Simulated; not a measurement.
# SrCo, r2SCAN: a self-consistent calculation at fixed positions

Program: an electronic-structure code (development build), plane waves with its own PAW datasets. The cell is a known structure type with other elements put in, then strained and with its atoms displaced. It was generated, and needn't be a real material.

## Input

Lengths are in Å, energies in eV and positions fractional. Keys for the starting density, mixing and convergence are left out.

```yaml
crystal:
  lattice:
    - [3.533445, 0.033747, -0.056823]
    - [0.033747, 3.535639, 0.006212]
    - [-0.056823, 0.006212, 3.472005]
  atoms:
    - { symbol: Sr, position: [0.583101, 0.632851, 0.473698] }
    - { symbol: Co, position: [0.948054, 0.01799, 0.016322] }
kpoints:
  mp_grid: { grid: [5, 5, 5], shift: [0.5, 0.5, 0.5] }
magnetization:
  spin_polarized: false
scf:
  occupations: { method: fermi_dirac }
  lower_state_search: "off"
hamiltonian:
  pseudopotentials: { kind: paw }
  xc: r2scan
basis:
  ecutwfc: 500
```

## Result

- Free energy: -8684.0262 eV per cell, -4342.0131 eV per atom (its zero depends on the PAW datasets)
- Energy extrapolated to zero smearing: -8684.0027 eV per cell
- Valence electrons: 27
- k-points at the start of the run: 63
- Spin: not polarised

Electrons near each atom are the smooth valence density's integral over a sphere (radii in Å: Sr 1.40, Co 1.39). The spheres may overlap, only waves up to 11 Å⁻¹ are summed, and the values aren't ionic charges.

| Atom | Electrons |
|---|---|
| Sr 1 | 8.34 |
| Co 2 | 16.46 |

Long-wave Fourier components of the smooth valence density, as its integral over the cell times exp(-iG·r), in electrons:

| h k l | d, Å | Re | Im |
|---|---|---|---|
| 0 1 0 | 3.535 | 9.86 | 2.56 |
| 1 0 0 | 3.532 | 8.14 | 7.14 |
| 0 0 1 | 3.471 | 8.15 | -2.28 |
| 1 1 0 | 2.523 | 11.9 | -1.10 |
| 1 0 -1 | 2.517 | 13.2 | 2.48 |
| 0 1 1 | 2.482 | 13.8 | -4.60 |
| 1 -1 0 | 2.475 | 13.6 | 5.90 |
| 0 1 -1 | 2.472 | 13.2 | -3.05 |
| 1 0 1 | 2.436 | 14.1 | 1.29 |
| 1 1 -1 | 2.061 | 9.16 | 5.64 |
| 1 -1 -1 | 2.040 | 5.94 | 4.68 |
| 1 1 1 | 2.021 | 8.71 | 3.34 |
| 1 -1 1 | 1.991 | 6.99 | 2.10 |
| 0 2 0 | 1.768 | 8.22 | -3.51 |

This state isn't known to be the ground state.
